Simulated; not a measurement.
# Au2Li4Sb2, PBE: a self-consistent calculation at fixed positions

Program: an electronic-structure code (development build), plane waves with its own PAW datasets. The cell is strained, with displaced atoms. It was generated, and needn't be a real material.

## Input

Lengths are in Å, energies in eV and positions fractional. Keys for the starting density, mixing and convergence are left out.

```yaml
crystal:
  lattice:
    - [-6.497027, 3.273738, 3.33355]
    - [3.259512, 0.035308, 3.320238]
    - [3.244377, 3.215021, 0.050443]
  atoms:
    - { symbol: Au, position: [0.385196, 0.088978, 0.119711] }
    - { symbol: Au, position: [0.880204, 0.614696, 0.653672] }
    - { symbol: Li, position: [0.2128, 0.634854, 0.758577] }
    - { symbol: Li, position: [0.715611, 0.29478, 0.189942] }
    - { symbol: Sb, position: [0.966275, 0.902337, 0.976866] }
    - { symbol: Sb, position: [0.486299, 0.617595, 0.405714] }
    - { symbol: Li, position: [0.128923, 0.359888, 0.394327] }
    - { symbol: Li, position: [0.634477, 0.839262, 0.840194] }
kpoints:
  mp_grid: { grid: [3, 5, 5], shift: [0.0, 0.5, 0.5] }
magnetization:
  spin_polarized: false
scf:
  occupations: { method: fermi_dirac }
  lower_state_search: "off"
hamiltonian:
  pseudopotentials: { kind: paw }
  xc: pbe
basis:
  ecutwfc: 420
```

## Result

- Free energy: -40086.6127 eV per cell, -5010.8266 eV per atom (its zero depends on the PAW datasets)
- Energy extrapolated to zero smearing: -40086.6053 eV per cell
- Valence electrons: 80
- k-points at the start of the run: 38
- Spin: not polarised

Electrons near each atom are the smooth valence density's integral over a sphere (radii in Å: Au 1.40, Li 1.40, Sb 1.40). The spheres may overlap, only waves up to 11 Å⁻¹ are summed, and the values aren't ionic charges.

| Atom | Electrons |
|---|---|
| Au 1 | 18.23 |
| Au 2 | 18.08 |
| Li 3 | 2.77 |
| Li 4 | 2.83 |
| Sb 5 | 13.42 |
| Sb 6 | 13.69 |
| Li 7 | 2.74 |
| Li 8 | 2.95 |

Long-wave Fourier components of the smooth valence density, as the integral over the cell of the density times exp(-iG·r), in electrons:

| h k l | d, Å | Re | Im |
|---|---|---|---|
| 1 0 0 | 7.587 | -0.54 | 2.17 |
| 0 1 0 | 3.955 | -0.03 | 15.1 |
| 1 -1 -1 | 3.934 | -4.09 | -12.8 |
| 0 0 1 | 3.865 | 4.37 | -1.80 |
| 0 1 1 | 3.798 | 15.5 | -19.1 |
| 2 0 0 | 3.793 | 18.6 | 27.8 |
| 1 -1 0 | 3.744 | 8.62 | -19.3 |
| 1 0 -1 | 3.721 | 16.6 | -27.8 |
| 1 1 0 | 3.310 | -11.9 | -0.20 |
| 2 -1 -1 | 3.250 | -5.95 | 5.31 |
| 1 0 1 | 3.220 | -8.71 | 13.7 |
| 1 1 1 | 3.032 | -6.88 | 3.87 |
| 2 0 -1 | 2.985 | 1.45 | 8.59 |
| 2 -1 0 | 2.968 | 6.93 | -6.52 |

This state isn't known to be the ground state.
